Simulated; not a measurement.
# Ba2YCu4Ga8, PBEsol: a self-consistent calculation at fixed positions

Program: an electronic-structure code (development build), plane waves with its own PAW datasets. The cell is a known structure type with other elements put in, at an estimated volume. It was generated, and needn't be a real material.

## Input

Lengths are in Å, energies in eV and positions fractional. Keys for the starting density, mixing and convergence are left out.

```yaml
crystal:
  lattice:
    - [-4.223225, 0.0, 0.0]
    - [0.0, -4.260677, 0.0]
    - [0.0, 2.130338, 14.953125]
  atoms:
    - { symbol: Ba, position: [0.5, 0.6367, 0.2734] }
    - { symbol: Ba, position: [0.5, 0.3633, 0.7266] }
    - { symbol: "Y", position: [0.5, 0.5, 0.0] }
    - { symbol: Cu, position: [0.0, 0.2123, 0.4246] }
    - { symbol: Cu, position: [0.0, 0.7877, 0.5754] }
    - { symbol: Cu, position: [0.0, 0.0613, 0.1226] }
    - { symbol: Cu, position: [0.0, 0.9387, 0.8774] }
    - { symbol: Ga, position: [0.0, 0.1447, 0.2894] }
    - { symbol: Ga, position: [0.0, 0.8553, 0.7106] }
    - { symbol: Ga, position: [0.5, 0.0526, 0.1052] }
    - { symbol: Ga, position: [0.5, 0.9474, 0.8948] }
    - { symbol: Ga, position: [0.0, 0.5537, 0.1074] }
    - { symbol: Ga, position: [0.0, 0.4463, 0.8926] }
    - { symbol: Ga, position: [0.0, 0.7194, 0.4388] }
    - { symbol: Ga, position: [0.0, 0.2806, 0.5612] }
kpoints:
  mp_grid: { grid: [4, 4, 2], shift: [0.0, 0.5, 0.0] }
magnetization:
  spin_polarized: false
scf:
  occupations: { method: fermi_dirac }
  lower_state_search: "off"
hamiltonian:
  pseudopotentials: { kind: paw }
  xc: pbesol
basis:
  ecutwfc: 420
```

## Result

- Free energy: -71814.7164 eV per cell, -4787.6478 eV per atom (its zero depends on the PAW datasets)
- Energy extrapolated to zero smearing: -71814.6363 eV per cell
- Valence electrons: 211
- k-points at the start of the run: 12
- Spin: not polarised

Electrons near each atom are the smooth valence density's integral over a sphere (radii in Å: Ba 1.40, Y 1.40, Cu 1.40, Ga 1.40). The spheres may overlap, only waves up to 11 Å⁻¹ are summed, and the values aren't ionic charges.

| Atom | Electrons |
|---|---|
| Ba 1 | 7.57 |
| Ba 2 | 7.57 |
| Y 3 | 9.43 |
| Cu 4 | 19.62 |
| Cu 5 | 19.62 |
| Cu 6 | 19.55 |
| Cu 7 | 19.55 |
| Ga 8 | 12.48 |
| Ga 9 | 12.48 |
| Ga 10 | 12.71 |
| Ga 11 | 12.71 |
| Ga 12 | 12.68 |
| Ga 13 | 12.68 |
| Ga 14 | 12.82 |
| Ga 15 | 12.82 |

Long-wave Fourier components of the smooth valence density, as its integral over the cell times exp(-iG·r), in electrons:

| h k l | d, Å | Re | Im |
|---|---|---|---|
| 0 0 1 | 14.953 | 11.5 | 0.00 |
| 0 0 2 | 7.477 | 23.5 | 0.00 |
| 0 0 3 | 4.984 | -27.1 | 0.00 |
| 1 0 0 | 4.223 | 89.6 | 0.00 |
| 0 1 0 | 4.218 | 32.6 | 0.00 |
| 0 1 -1 | 4.218 | 32.6 | 0.00 |
| 1 0 1 | 4.064 | -35.8 | 0.00 |
| 1 0 -1 | 4.064 | -35.8 | 0.00 |
| 0 1 1 | 3.918 | -13.6 | 0.00 |
| 0 1 -2 | 3.918 | -13.6 | 0.00 |
| 0 0 4 | 3.738 | -51.4 | 0.00 |
| 1 0 2 | 3.677 | 18.0 | 0.00 |
| 1 0 -2 | 3.677 | 18.0 | 0.00 |
| 0 1 2 | 3.470 | -3.23 | 0.00 |

This state isn't known to be the ground state.
